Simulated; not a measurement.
# TiPd, r2SCAN: a self-consistent calculation at fixed positions

Program: an electronic-structure code (development build), plane waves with its own PAW datasets. The cell matches entry 1523469 of the Crystallography Open Database, at 0.986 times its volume per atom.

## Input

Lengths are in Å, energies in eV and positions fractional. Keys for the starting density, mixing and convergence are left out.

```yaml
crystal:
  lattice:
    - [3.1651016, 0.0, 0.0]
    - [0.0, 3.1651016, 0.0]
    - [0.0, 0.0, 3.1651016]
  atoms:
    - { symbol: Ti, position: [0.5, 0.5, 0.5], spin: 1.0 }
    - { symbol: Pd, position: [0.0, 0.0, 0.0], spin: 1.0 }
kpoints:
  mp_grid: { grid: [6, 6, 6], shift: [0.5, 0.5, 0.5] }
magnetization:
  spin_polarized: true
scf:
  occupations: { method: cold, width: 0.2727 }
hamiltonian:
  pseudopotentials: { kind: paw }
  xc: r2scan
basis:
  ecutwfc: 500
```

## Result

- Free energy: -9491.0543 eV per cell, -4745.5271 eV per atom (its zero depends on the PAW datasets)
- Energy extrapolated to zero smearing: -9491.0658 eV per cell
- Valence electrons: 30
- k-points at the start of the run: 10
- Spin: collinear, with every site's spin moment under 0.01 μB

Electrons near each atom are the smooth valence density's integral over a sphere (radii in Å: Ti 1.40, Pd 1.40). The spheres may overlap, only waves up to 11 Å⁻¹ are summed, and the values aren't ionic charges.

| Atom | Electrons |
|---|---|
| Ti 1 | 10.81 |
| Pd 2 | 17.49 |

Long-wave Fourier components of the smooth valence density, as its integral over the cell times exp(-iG·r), in electrons:

| h k l | d, Å | Re | Im |
|---|---|---|---|
| 0 0 1 | 3.165 | 4.63 | 0.00 |
| 0 1 0 | 3.165 | 4.63 | 0.00 |
| 1 0 0 | 3.165 | 4.63 | 0.00 |
| 0 1 1 | 2.238 | 14.1 | 0.00 |
| 0 1 -1 | 2.238 | 14.1 | 0.00 |
| 1 0 1 | 2.238 | 14.1 | 0.00 |
| 1 0 -1 | 2.238 | 14.1 | 0.00 |
| 1 1 0 | 2.238 | 14.1 | 0.00 |
| 1 -1 0 | 2.238 | 14.1 | 0.00 |
| 1 1 1 | 1.827 | 2.04 | 0.00 |
| 1 1 -1 | 1.827 | 2.04 | 0.00 |
| 1 -1 1 | 1.827 | 2.04 | 0.00 |
| 1 -1 -1 | 1.827 | 2.04 | 0.00 |
| 0 0 2 | 1.583 | 8.10 | 0.00 |

This state isn't known to be the ground state.
